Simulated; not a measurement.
# Gd2As2Ni2, r2SCAN: a self-consistent calculation at fixed positions

Program: an electronic-structure code (development build), plane waves with its own PAW datasets. The cell is a known structure type with other elements put in, then strained and with its atoms displaced. It was generated, and needn't be a real material.

## Input

Lengths are in Å, energies in eV and positions fractional. Keys for the starting density, mixing and convergence are left out.

```yaml
crystal:
  lattice:
    - [1.956544, 3.708566, -0.111284]
    - [-2.059383, 3.76794, 0.147826]
    - [-0.465147, 0.037874, 7.515437]
  atoms:
    - { symbol: Gd, position: [0.99007, 0.986348, 0.971109] }
    - { symbol: Gd, position: [0.006206, 0.996462, 0.521243] }
    - { symbol: As, position: [0.258072, 0.35944, 0.23817] }
    - { symbol: As, position: [0.718797, 0.651311, 0.793597] }
    - { symbol: Ni, position: [0.321053, 0.299645, 0.758876] }
    - { symbol: Ni, position: [0.676031, 0.60762, 0.257239] }
kpoints:
  mp_grid: { grid: [5, 5, 3], shift: [0.0, 0.5, 0.5] }
magnetization:
  spin_polarized: false
scf:
  occupations: { method: fermi_dirac }
  lower_state_search: standard
hamiltonian:
  pseudopotentials: { kind: paw }
  xc: r2scan
basis:
  ecutwfc: 500
```

## Result

- Free energy: -40100.8071 eV per cell, -6683.4678 eV per atom (its zero depends on the PAW datasets)
- Energy extrapolated to zero smearing: -40100.6486 eV per cell
- Valence electrons: 102
- k-points at the start of the run: 38
- Spin: not polarised

Electrons near each atom are the smooth valence density's integral over a sphere (radii in Å: Gd 1.40, As 1.40, Ni 1.38). The spheres may overlap, only waves up to 11 Å⁻¹ are summed, and the values aren't ionic charges.

| Atom | Electrons |
|---|---|
| Gd 1 | 16.05 |
| Gd 2 | 15.85 |
| As 3 | 14.48 |
| As 4 | 14.65 |
| Ni 5 | 18.05 |
| Ni 6 | 17.90 |

Long-wave Fourier components of the smooth valence density, as the integral over the cell of the density times exp(-iG·r), in electrons:

| h k l | d, Å | Re | Im |
|---|---|---|---|
| 0 0 1 | 7.470 | 4.89 | 4.59 |
| 1 1 0 | 3.737 | -5.77 | -3.37 |
| 0 0 2 | 3.735 | -27.4 | 8.50 |
| 0 1 0 | 3.562 | -5.69 | -3.07 |
| 1 0 0 | 3.481 | 8.10 | -0.01 |
| 0 1 1 | 3.370 | 3.49 | 12.6 |
| 1 1 1 | 3.352 | -12.5 | -1.51 |
| 1 1 -1 | 3.333 | 6.07 | 4.44 |
| 1 0 -1 | 3.292 | -5.46 | -0.42 |
| 0 1 -1 | 3.080 | -7.61 | -9.47 |
| 1 0 1 | 3.034 | 4.15 | 3.91 |
| 0 1 2 | 2.741 | 38.5 | 3.40 |
| 1 0 -2 | 2.693 | 37.7 | 2.82 |
| 1 1 2 | 2.651 | 45.9 | 1.71 |

This state isn't known to be the ground state. Spin polarisation was switched off, and a magnetic state may lie much lower.
